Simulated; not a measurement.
# Eu2Ir2In8, r2SCAN: a self-consistent calculation at fixed positions

Program: an electronic-structure code (development build), plane waves with its own PAW datasets. The cell is strained, with displaced atoms. It was generated, and needn't be a real material.

## Input

Lengths are in Å, energies in eV and positions fractional. Keys for the starting density, mixing and convergence are left out.

```yaml
crystal:
  lattice:
    - [4.570209, 0.012367, 0.009973]
    - [2.261981, -8.54638, 0.021459]
    - [-0.015971, 0.014109, -7.372227]
  atoms:
    - { symbol: Eu, position: [0.365178, 0.241365, 0.760641] }
    - { symbol: Eu, position: [0.641139, 0.74645, 0.257447] }
    - { symbol: Ir, position: [0.703999, 0.552423, 0.747053] }
    - { symbol: Ir, position: [0.277239, 0.438763, 0.273097] }
    - { symbol: In, position: [0.203635, 0.624644, 0.947444] }
    - { symbol: In, position: [0.815556, 0.360338, 0.448305] }
    - { symbol: In, position: [0.835187, 0.371529, 0.02622] }
    - { symbol: In, position: [0.156168, 0.616247, 0.529565] }
    - { symbol: In, position: [0.568687, 0.869321, 0.748984] }
    - { symbol: In, position: [0.422827, 0.131026, 0.241418] }
    - { symbol: In, position: [0.976056, 0.013648, 0.009238] }
    - { symbol: In, position: [0.965524, 0.978046, 0.51181] }
kpoints:
  mp_grid: { grid: [4, 2, 3], shift: [0.0, 0.5, 0.0] }
magnetization:
  spin_polarized: false
scf:
  occupations: { method: fermi_dirac }
  lower_state_search: standard
hamiltonian:
  pseudopotentials: { kind: paw }
  xc: r2scan
basis:
  ecutwfc: 500
```

## Result

- Free energy: -86342.4910 eV per cell, -7195.2076 eV per atom (its zero depends on the PAW datasets)
- Energy extrapolated to zero smearing: -86342.3101 eV per cell
- Valence electrons: 172
- k-points at the start of the run: 12
- Spin: not polarised

Electrons near each atom are the smooth valence density's integral over a sphere (radii in Å: Eu 1.40, Ir 1.40, In 1.40). The spheres may overlap, only waves up to 11 Å⁻¹ are summed, and the values aren't ionic charges.

| Atom | Electrons |
|---|---|
| Eu 1 | 14.69 |
| Eu 2 | 14.67 |
| Ir 3 | 16.04 |
| Ir 4 | 16.11 |
| In 5 | 11.52 |
| In 6 | 11.58 |
| In 7 | 11.59 |
| In 8 | 11.72 |
| In 9 | 11.50 |
| In 10 | 11.51 |
| In 11 | 11.43 |
| In 12 | 11.44 |

Long-wave Fourier components of the smooth valence density, as its integral over the cell times exp(-iG·r), in electrons:

| h k l | d, Å | Re | Im |
|---|---|---|---|
| 0 1 0 | 8.552 | -22.5 | -1.63 |
| 0 0 1 | 7.372 | -1.66 | 0.66 |
| 0 1 -1 | 5.595 | 8.68 | -3.77 |
| 0 1 1 | 5.573 | -3.59 | -3.17 |
| 1 0 0 | 4.421 | -3.28 | 2.97 |
| 1 1 0 | 4.409 | -8.93 | 3.10 |
| 0 2 0 | 4.276 | 11.5 | 0.08 |
| 1 0 -1 | 3.797 | 4.65 | 0.71 |
| 1 1 -1 | 3.793 | -5.80 | -7.25 |
| 1 0 1 | 3.786 | -7.50 | -3.31 |
| 1 1 1 | 3.776 | 9.13 | -3.24 |
| 0 2 -1 | 3.705 | -8.25 | -6.82 |
| 0 2 1 | 3.693 | 5.80 | -2.90 |
| 0 0 2 | 3.686 | -15.1 | 6.92 |

This state isn't known to be the ground state.
